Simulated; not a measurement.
# Ge2Ti2Er2, r2SCAN: a self-consistent calculation at fixed positions

Program: an electronic-structure code (development build), plane waves with its own PAW datasets. The cell is a known structure type with other elements put in, at an estimated volume. It was generated, and needn't be a real material.

## Input

Lengths are in Å, energies in eV and positions fractional. Keys for the starting density, mixing and convergence are left out.

```yaml
crystal:
  lattice:
    - [0.0, 4.014961, 0.0]
    - [4.014961, 0.0, 0.0]
    - [2.007481, 2.007481, -7.564866]
  atoms:
    - { symbol: Ge, position: [0.136, 0.136, 0.728] }
    - { symbol: Ge, position: [0.864, 0.864, 0.272] }
    - { symbol: Ti, position: [0.5, 0.0, 0.0] }
    - { symbol: Ti, position: [0.0, 0.5, 0.0] }
    - { symbol: Er, position: [0.333, 0.333, 0.334] }
    - { symbol: Er, position: [0.667, 0.667, 0.666] }
kpoints:
  mp_grid: { grid: [5, 5, 3], shift: [0.0, 0.0, 0.0] }
magnetization:
  spin_polarized: false
scf:
  occupations: { method: fermi_dirac }
  lower_state_search: standard
hamiltonian:
  pseudopotentials: { kind: paw }
  xc: r2scan
basis:
  ecutwfc: 500
```

## Result

- Free energy: -37811.5972 eV per cell, -6301.9329 eV per atom (its zero depends on the PAW datasets)
- Energy extrapolated to zero smearing: -37811.1629 eV per cell
- Valence electrons: 96
- k-points at the start of the run: 24
- Spin: not polarised

Electrons near each atom are the smooth valence density's integral over a sphere (radii in Å: Ge 1.40, Ti 1.40, Er 1.40). The spheres may overlap, only waves up to 11 Å⁻¹ are summed, and the values aren't ionic charges.

| Atom | Electrons |
|---|---|
| Ge 1 | 13.17 |
| Ge 2 | 13.17 |
| Ti 3 | 10.80 |
| Ti 4 | 10.80 |
| Er 5 | 20.02 |
| Er 6 | 20.02 |

Long-wave Fourier components of the smooth valence density, as its integral over the cell times exp(-iG·r), in electrons:

| h k l | d, Å | Re | Im |
|---|---|---|---|
| 0 0 1 | 7.565 | -2.12 | 0.00 |
| 0 1 0 | 3.881 | -2.20 | 0.00 |
| 1 0 0 | 3.881 | -2.20 | 0.00 |
| 0 1 1 | 3.881 | -2.20 | 0.00 |
| 1 0 1 | 3.881 | -2.20 | 0.00 |
| 0 0 2 | 3.782 | -20.4 | 0.00 |
| 0 1 2 | 3.141 | 13.0 | 0.00 |
| 0 1 -1 | 3.141 | 13.0 | 0.00 |
| 1 0 2 | 3.141 | 13.0 | 0.00 |
| 1 0 -1 | 3.141 | 13.0 | 0.00 |
| 1 1 1 | 2.839 | 33.1 | 0.00 |
| 1 -1 0 | 2.839 | 33.1 | 0.00 |
| 1 1 0 | 2.658 | -29.0 | 0.00 |
| 1 1 2 | 2.658 | -29.0 | 0.00 |

This state isn't known to be the ground state.
